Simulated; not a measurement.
# Ge2Mn2Ca2, a composed functional: a self-consistent calculation at fixed positions

Program: an electronic-structure code (development build), plane waves with its own PAW datasets. The cell is a known structure type with other elements put in, at an estimated volume. It was generated, and needn't be a real material.

## Input

Lengths are in Å, energies in eV and positions fractional. Keys for the starting density, mixing and convergence are left out.

```yaml
crystal:
  lattice:
    - [4.257004, 0.0, 0.0]
    - [0.0, 4.257004, 0.0]
    - [0.0, 0.0, 7.119342]
  atoms:
    - { symbol: Ge, position: [0.25, 0.25, 0.7285] }
    - { symbol: Ge, position: [0.75, 0.75, 0.2715] }
    - { symbol: Mn, position: [0.75, 0.25, 0.5] }
    - { symbol: Mn, position: [0.25, 0.75, 0.5] }
    - { symbol: Ca, position: [0.25, 0.25, 0.1678] }
    - { symbol: Ca, position: [0.75, 0.75, 0.8322] }
kpoints:
  mp_grid: { grid: [3, 3, 2], shift: [0, 0, 0] }
magnetization:
  spin_polarized: false
scf:
  occupations: { method: fermi_dirac }
hamiltonian:
  pseudopotentials: { kind: paw }
  xc:
    exchange: pbe
    correlation: pbe
    exx: { coeff: 0.438, omega: 0.114 }
basis:
  ecutwfc: 420
```

## Result

The hybrid ran on the mesh above. Its free energy and density were then corrected to a 4×4×3 mesh, by adding the change that a PBE run showed between the two meshes.

- Free energy: -20018.9078 eV per cell, -3336.4846 eV per atom (its zero depends on the PAW datasets)
- Valence electrons: 78
- k-points at the start of the run: 6
- Spin: not polarised

Electrons near each atom are the smooth valence density's integral over a sphere (radii in Å: Ge 1.40, Mn 1.40, Ca 1.40). The spheres may overlap, only waves up to 11 Å⁻¹ are summed, and the values aren't ionic charges.

| Atom | Electrons |
|---|---|
| Ge 1 | 13.08 |
| Ge 2 | 13.08 |
| Mn 3 | 14.19 |
| Mn 4 | 14.19 |
| Ca 5 | 8.44 |
| Ca 6 | 8.44 |

Long-wave Fourier components of the smooth valence density, as its integral over the cell times exp(-iG·r), in electrons:

| h k l | d, Å | Re | Im |
|---|---|---|---|
| 0 0 1 | 7.119 | -22.8 | 0.00 |
| 0 1 1 | 3.654 | 10.2 | 0.00 |
| 0 1 -1 | 3.654 | -10.2 | 0.00 |
| 1 0 1 | 3.654 | 10.2 | 0.00 |
| 1 0 -1 | 3.654 | -10.2 | 0.00 |
| 0 0 2 | 3.560 | -4.47 | 0.00 |
| 1 1 0 | 3.010 | -10.0 | 0.00 |
| 1 -1 0 | 3.010 | 10.0 | 0.00 |
| 1 1 1 | 2.772 | -22.4 | 0.00 |
| 1 1 -1 | 2.772 | -22.4 | 0.00 |
| 1 -1 1 | 2.772 | 22.4 | 0.00 |
| 1 -1 -1 | 2.772 | 22.4 | 0.00 |
| 0 1 2 | 2.731 | -13.6 | 0.00 |
| 0 1 -2 | 2.731 | 13.6 | 0.00 |

This state isn't known to be the ground state.
